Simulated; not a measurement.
# Cr2Si2, PBEsol with spin-orbit coupling: a self-consistent calculation at fixed positions

Program: an electronic-structure code (development build), plane waves with its own PAW datasets. The cell is a known structure type with other elements put in, at an estimated volume. It was generated, and needn't be a real material.

## Input

Lengths are in Å, energies in eV and positions fractional. Keys for the starting density, mixing and convergence are left out.

```yaml
crystal:
  lattice:
    - [3.37724544, 0.0, 0.0]
    - [0.0, 3.12254094, 0.0]
    - [0.0, 0.0, 4.84664325]
  atoms:
    - { symbol: Cr, position: [0.25, 0.25, 0.34422], spin: 3, spin_axis: [0.0, 0.0, 1.0] }
    - { symbol: Cr, position: [0.75, 0.75, 0.65578], spin: 3, spin_axis: [0.0, 0.0, 1.0] }
    - { symbol: Si, position: [0.25, 0.25, 0.8423] }
    - { symbol: Si, position: [0.75, 0.75, 0.1577] }
kpoints:
  mp_grid: { grid: [5, 6, 4], shift: [0.0, 0.5, 0.5] }
magnetization:
  noncollinear: true
  spin_orbit: true
scf:
  occupations: { method: fermi_dirac }
hamiltonian:
  pseudopotentials: { kind: paw_fr }
  xc: pbesol
basis:
  ecutwfc: 420
```

## Result

- Free energy: -7942.0855 eV per cell, -1985.5214 eV per atom (its zero depends on the PAW datasets)
- Energy extrapolated to zero smearing: -7942.0299 eV per cell
- Valence electrons: 36
- k-points at the start of the run: 18
- Spin: spinor wavefunctions, with every site's spin moment under 0.01 μB

Electrons near each atom are the smooth valence density's integral over a sphere (radii in Å: Cr 1.40, Si 1.40). The spheres may overlap, only waves up to 11 Å⁻¹ are summed, and the values aren't ionic charges.

| Atom | Electrons |
|---|---|
| Cr 1 | 13.81 |
| Cr 2 | 13.81 |
| Si 3 | 3.78 |
| Si 4 | 3.78 |

Long-wave Fourier components of the smooth valence density, as the integral over the cell of the density times exp(-iG·r), in electrons:

| h k l | d, Å | Re | Im |
|---|---|---|---|
| 0 0 1 | 4.847 | -10.5 | 0.00 |
| 1 0 1 | 2.771 | -13.4 | 0.00 |
| 1 0 -1 | 2.771 | 13.4 | 0.00 |
| 0 1 1 | 2.625 | -13.0 | 0.00 |
| 0 1 -1 | 2.625 | 13.0 | 0.00 |
| 0 0 2 | 2.423 | -6.34 | 0.00 |
| 1 1 0 | 2.293 | -15.8 | 0.00 |
| 1 -1 0 | 2.293 | 15.8 | 0.00 |
| 1 1 1 | 2.072 | 7.47 | 0.00 |
| 1 1 -1 | 2.072 | 7.47 | 0.00 |
| 1 -1 1 | 2.072 | -7.47 | 0.00 |
| 1 -1 -1 | 2.072 | -7.47 | 0.00 |
| 1 0 2 | 1.969 | 11.7 | 0.00 |
| 1 0 -2 | 1.969 | -11.7 | 0.00 |

This state isn't known to be the ground state.
